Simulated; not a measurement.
# Ru2Hf2Ti6Ag2, r2SCAN: a self-consistent calculation at fixed positions

Program: an electronic-structure code (development build), plane waves with its own PAW datasets. The cell is a stack of two films. It was generated, and needn't be a real material.

## Input

Lengths are in Å, energies in eV and positions fractional. Keys for the starting density, mixing and convergence are left out.

```yaml
crystal:
  lattice:
    - [4.49716, 0.002693, -0.012672]
    - [-0.002209, -3.659285, -0.017006]
    - [-0.039932, 0.065352, 14.118932]
  atoms:
    - { symbol: Ru, position: [0.451571, 0.224078, 0.08098] }
    - { symbol: Ru, position: [0.949109, 0.238765, 0.23178] }
    - { symbol: Hf, position: [0.953782, 0.705661, 0.078242] }
    - { symbol: Hf, position: [0.440941, 0.714449, 0.241354] }
    - { symbol: Ti, position: [0.060225, 0.349063, 0.568266] }
    - { symbol: Ti, position: [0.035047, 0.318148, 0.891157] }
    - { symbol: Ti, position: [0.526001, 0.31214, 0.407274] }
    - { symbol: Ti, position: [0.52591, 0.305221, 0.730873] }
    - { symbol: Ag, position: [0.015766, 0.832783, 0.413939] }
    - { symbol: Ag, position: [0.033138, 0.80833, 0.725619] }
    - { symbol: Ti, position: [0.523115, 0.821152, 0.573316] }
    - { symbol: Ti, position: [0.510423, 0.800527, 0.886718] }
kpoints:
  mp_grid: { grid: [4, 5, 2], shift: [0.5, 0.0, 0.5] }
magnetization:
  spin_polarized: false
scf:
  occupations: { method: fermi_dirac }
  lower_state_search: "off"
hamiltonian:
  pseudopotentials: { kind: paw }
  xc: r2scan
basis:
  ecutwfc: 500
```

## Result

- Free energy: -73480.6132 eV per cell, -6123.3844 eV per atom (its zero depends on the PAW datasets)
- Energy extrapolated to zero smearing: -73480.3113 eV per cell
- Valence electrons: 194
- k-points at the start of the run: 20
- Spin: not polarised

Electrons near each atom are the smooth valence density's integral over a sphere (radii in Å: Ru 1.40, Hf 1.40, Ti 1.40, Ag 1.40). The spheres may overlap, only waves up to 11 Å⁻¹ are summed, and the values aren't ionic charges.

| Atom | Electrons |
|---|---|
| Ru 1 | 15.00 |
| Ru 2 | 15.05 |
| Hf 3 | 23.88 |
| Hf 4 | 23.91 |
| Ti 5 | 10.74 |
| Ti 6 | 10.66 |
| Ti 7 | 10.67 |
| Ti 8 | 10.72 |
| Ag 9 | 18.18 |
| Ag 10 | 18.22 |
| Ti 11 | 10.78 |
| Ti 12 | 10.68 |

Long-wave Fourier components of the smooth valence density, as its integral over the cell times exp(-iG·r), in electrons:

| h k l | d, Å | Re | Im |
|---|---|---|---|
| 0 0 1 | 14.118 | 6.09 | -21.5 |
| 0 0 2 | 7.059 | -14.4 | -16.1 |
| 0 0 3 | 4.706 | -6.36 | -14.3 |
| 1 0 0 | 4.497 | 12.1 | -6.78 |
| 1 0 -1 | 4.292 | 0.47 | -2.96 |
| 1 0 1 | 4.278 | 1.96 | 9.42 |
| 1 0 -2 | 3.803 | 9.84 | 8.32 |
| 1 0 2 | 3.783 | 12.0 | 1.05 |
| 0 1 0 | 3.659 | -2.98 | 26.4 |
| 0 1 -1 | 3.550 | -13.5 | -3.81 |
| 0 1 1 | 3.534 | 0.30 | 5.21 |
| 0 0 4 | 3.530 | 2.75 | 0.51 |
| 0 1 -2 | 3.261 | -4.01 | -11.1 |
| 1 0 -3 | 3.260 | -3.60 | 26.8 |

This state isn't known to be the ground state.
